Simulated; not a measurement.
# Dy4In2Ge4, PBE: a self-consistent calculation at fixed positions

Program: an electronic-structure code (development build), plane waves with its own PAW datasets. The cell matches entry 4000652 of the Crystallography Open Database, at 1.020 times its volume per atom.

## Input

Lengths are in Å, energies in eV and positions fractional. Keys for the starting density, mixing and convergence are left out.

```yaml
crystal:
  lattice:
    - [7.344196, 0.0, 0.0]
    - [0.0, 7.344196, 0.0]
    - [0.0, 0.0, 4.196885]
  atoms:
    - { symbol: Dy, position: [0.17813, 0.67813, 0.5] }
    - { symbol: Dy, position: [0.32187, 0.17813, 0.5] }
    - { symbol: Dy, position: [0.82187, 0.32187, 0.5] }
    - { symbol: Dy, position: [0.67813, 0.82187, 0.5] }
    - { symbol: In, position: [0.0, 0.0, 0.0] }
    - { symbol: In, position: [0.5, 0.5, 0.0] }
    - { symbol: Ge, position: [0.37847, 0.87847, 0.0] }
    - { symbol: Ge, position: [0.12153, 0.37847, 0.0] }
    - { symbol: Ge, position: [0.62153, 0.12153, 0.0] }
    - { symbol: Ge, position: [0.87847, 0.62153, 0.0] }
kpoints:
  mp_grid: { grid: [3, 3, 4], shift: [0.0, 0.0, 0.0] }
magnetization:
  spin_polarized: false
scf:
  occupations: { method: fermi_dirac }
  lower_state_search: "off"
hamiltonian:
  pseudopotentials: { kind: paw }
  xc: pbe
basis:
  ecutwfc: 420
```

## Result

- Free energy: -70789.8215 eV per cell, -7078.9821 eV per atom (its zero depends on the PAW datasets)
- Energy extrapolated to zero smearing: -70788.2908 eV per cell
- Valence electrons: 162
- k-points at the start of the run: 9
- Spin: not polarised

Electrons near each atom are the smooth valence density's integral over a sphere (radii in Å: Dy 1.40, In 1.40, Ge 1.40). The spheres may overlap, only waves up to 11 Å⁻¹ are summed, and the values aren't ionic charges.

| Atom | Electrons |
|---|---|
| Dy 1 | 17.93 |
| Dy 2 | 17.93 |
| Dy 3 | 17.93 |
| Dy 4 | 17.93 |
| In 5 | 11.42 |
| In 6 | 11.42 |
| Ge 7 | 13.11 |
| Ge 8 | 13.11 |
| Ge 9 | 13.11 |
| Ge 10 | 13.11 |

Long-wave Fourier components of the smooth valence density, as its integral over the cell times exp(-iG·r), in electrons:

| h k l | d, Å | Re | Im |
|---|---|---|---|
| 1 1 0 | 5.193 | -17.0 | 0.00 |
| 1 -1 0 | 5.193 | -17.0 | 0.00 |
| 0 0 1 | 4.197 | 2.99 | 0.00 |
| 0 2 0 | 3.672 | -16.0 | 0.00 |
| 2 0 0 | 3.672 | -16.0 | 0.00 |
| 1 2 0 | 3.284 | -9.68 | 0.00 |
| 1 -2 0 | 3.284 | 9.68 | 0.00 |
| 2 1 0 | 3.284 | 9.68 | 0.00 |
| 2 -1 0 | 3.284 | -9.68 | 0.00 |
| 1 1 1 | 3.264 | 5.25 | 0.00 |
| 1 1 -1 | 3.264 | 5.25 | 0.00 |
| 1 -1 1 | 3.264 | 5.25 | 0.00 |
| 1 -1 -1 | 3.264 | 5.25 | 0.00 |
| 0 2 1 | 2.764 | 45.0 | 0.00 |

This state isn't known to be the ground state.
